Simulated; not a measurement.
# Ti2S6Ba2, a composed functional: a self-consistent calculation at fixed positions

Program: an electronic-structure code (development build), plane waves with its own PAW datasets. The cell is strained, with displaced atoms. It was generated, and needn't be a real material.

## Input

Lengths are in Å, energies in eV and positions fractional. Keys for the starting density, mixing and convergence are left out.

```yaml
crystal:
  lattice:
    - [6.761574, 0.007445, 0.02143]
    - [-3.37434, 5.853317, -0.02406]
    - [0.018391, -0.013225, 5.787468]
  atoms:
    - { symbol: Ti, position: [0.993871, 0.002278, 0.002907] }
    - { symbol: Ti, position: [0.998972, 0.002074, 0.495888] }
    - { symbol: S, position: [0.162659, 0.327054, 0.2433] }
    - { symbol: S, position: [0.835953, 0.167185, 0.740543] }
    - { symbol: S, position: [0.663569, 0.813024, 0.254415] }
    - { symbol: S, position: [0.837742, 0.672629, 0.755541] }
    - { symbol: S, position: [0.161205, 0.836875, 0.250316] }
    - { symbol: S, position: [0.32193, 0.162781, 0.743593] }
    - { symbol: Ba, position: [0.337244, 0.679852, 0.755345] }
    - { symbol: Ba, position: [0.674672, 0.327735, 0.25058] }
kpoints:
  mp_grid: { grid: [3, 3, 3], shift: [0.0, 0.0, 0.0] }
magnetization:
  spin_polarized: false
scf:
  occupations: { method: fermi_dirac }
  lower_state_search: "off"
hamiltonian:
  pseudopotentials: { kind: paw }
  xc: { exchange: r2scan, correlation: pbe }
basis:
  ecutwfc: 500
```

## Result

- Free energy: -22391.4054 eV per cell, -2239.1405 eV per atom (its zero depends on the PAW datasets)
- Energy extrapolated to zero smearing: -22391.3761 eV per cell
- Valence electrons: 80
- k-points at the start of the run: 14
- Spin: not polarised

Electrons near each atom are the smooth valence density's integral over a sphere (radii in Å: Ti 1.40, S 1.32, Ba 1.40). The spheres may overlap, only waves up to 11 Å⁻¹ are summed, and the values aren't ionic charges.

| Atom | Electrons |
|---|---|
| Ti 1 | 11.11 |
| Ti 2 | 11.15 |
| S 3 | 5.47 |
| S 4 | 5.46 |
| S 5 | 5.44 |
| S 6 | 5.44 |
| S 7 | 5.46 |
| S 8 | 5.45 |
| Ba 9 | 7.29 |
| Ba 10 | 7.29 |

Long-wave Fourier components of the smooth valence density, as the integral over the cell of the density times exp(-iG·r), in electrons:

| h k l | d, Å | Re | Im |
|---|---|---|---|
| 1 0 0 | 5.862 | 19.0 | 0.55 |
| 0 1 0 | 5.857 | 18.9 | 0.17 |
| 1 -1 0 | 5.850 | 18.3 | 0.53 |
| 0 0 1 | 5.787 | -0.05 | -0.43 |
| 1 -1 1 | 4.130 | -2.36 | -0.29 |
| 0 1 -1 | 4.126 | 2.13 | 0.12 |
| 1 0 1 | 4.125 | 2.75 | -0.54 |
| 1 0 -1 | 4.112 | -2.59 | 0.42 |
| 0 1 1 | 4.107 | -3.06 | 0.64 |
| 1 -1 -1 | 4.098 | 2.39 | 0.95 |
| 1 1 0 | 3.385 | 17.4 | -1.20 |
| 2 -1 0 | 3.381 | 17.3 | 0.18 |
| 1 -2 0 | 3.378 | 17.2 | 0.00 |
| 2 0 0 | 2.931 | 3.29 | 0.56 |

This state isn't known to be the ground state.
